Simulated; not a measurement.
# Ag3VF4, a composed functional: a self-consistent calculation at fixed positions

Program: an electronic-structure code (development build), plane waves with its own PAW datasets. The cell is a known structure type with other elements put in, at an estimated volume. It was generated, and needn't be a real material.

## Input

Lengths are in Å, energies in eV and positions fractional. Keys for the starting density, mixing and convergence are left out.

```yaml
crystal:
  lattice:
    - [0.0, 5.111762, 0.0]
    - [5.111762, 0.0, 0.0]
    - [2.555881, 2.555881, -4.992732]
  atoms:
    - { symbol: Ag, position: [0.5, 0.5, 0.0] }
    - { symbol: V, position: [0.0, 0.0, 0.0] }
    - { symbol: Ag, position: [0.25, 0.75, 0.5] }
    - { symbol: Ag, position: [0.75, 0.25, 0.5] }
    - { symbol: F, position: [0.0989, 0.7005, 0.2006] }
    - { symbol: F, position: [0.2995, 0.2995, 0.7994] }
    - { symbol: F, position: [0.7005, 0.0989, 0.2006] }
    - { symbol: F, position: [0.9011, 0.9011, 0.7994] }
kpoints:
  mp_grid: { grid: [4, 4, 4], shift: [0.0, 0.0, 0.0] }
magnetization:
  spin_polarized: false
scf:
  occupations: { method: cold, width: 0.0624 }
  lower_state_search: "off"
hamiltonian:
  pseudopotentials: { kind: paw }
  xc: { exchange: r2scan, correlation: pbesol }
basis:
  ecutwfc: 500
```

## Result

- Free energy: -29000.0369 eV per cell, -3625.0046 eV per atom (its zero depends on the PAW datasets)
- Energy extrapolated to zero smearing: -29000.0316 eV per cell
- Valence electrons: 98
- k-points at the start of the run: 13
- Spin: not polarised

Electrons near each atom are the smooth valence density's integral over a sphere (radii in Å: Ag 1.40, V 1.40, F 0.96). The spheres may overlap, only waves up to 11 Å⁻¹ are summed, and the values aren't ionic charges.

| Atom | Electrons |
|---|---|
| Ag 1 | 17.89 |
| V 2 | 14.18 |
| Ag 3 | 17.89 |
| Ag 4 | 17.89 |
| F 5 | 6.81 |
| F 6 | 6.81 |
| F 7 | 6.81 |
| F 8 | 6.81 |

Long-wave Fourier components of the smooth valence density, as its integral over the cell times exp(-iG·r), in electrons:

| h k l | d, Å | Re | Im |
|---|---|---|---|
| 0 0 1 | 4.993 | 2.20 | 0.00 |
| 0 1 0 | 4.550 | 0.89 | 0.00 |
| 0 1 1 | 4.550 | 0.89 | 0.00 |
| 1 0 0 | 4.550 | 0.89 | 0.00 |
| 1 0 1 | 4.550 | 0.89 | 0.00 |
| 1 1 1 | 3.615 | -2.63 | 0.00 |
| 1 -1 0 | 3.615 | -2.63 | 0.00 |
| 1 1 0 | 2.928 | 46.2 | 18.5 |
| 1 1 2 | 2.928 | 46.2 | -18.5 |
| 1 -1 1 | 2.928 | 46.2 | 18.5 |
| 1 -1 -1 | 2.928 | 46.2 | -18.5 |
| 0 1 2 | 2.789 | -6.20 | 0.00 |
| 0 1 -1 | 2.789 | -6.20 | 0.00 |
| 1 0 2 | 2.789 | -6.20 | 0.00 |

This state isn't known to be the ground state.
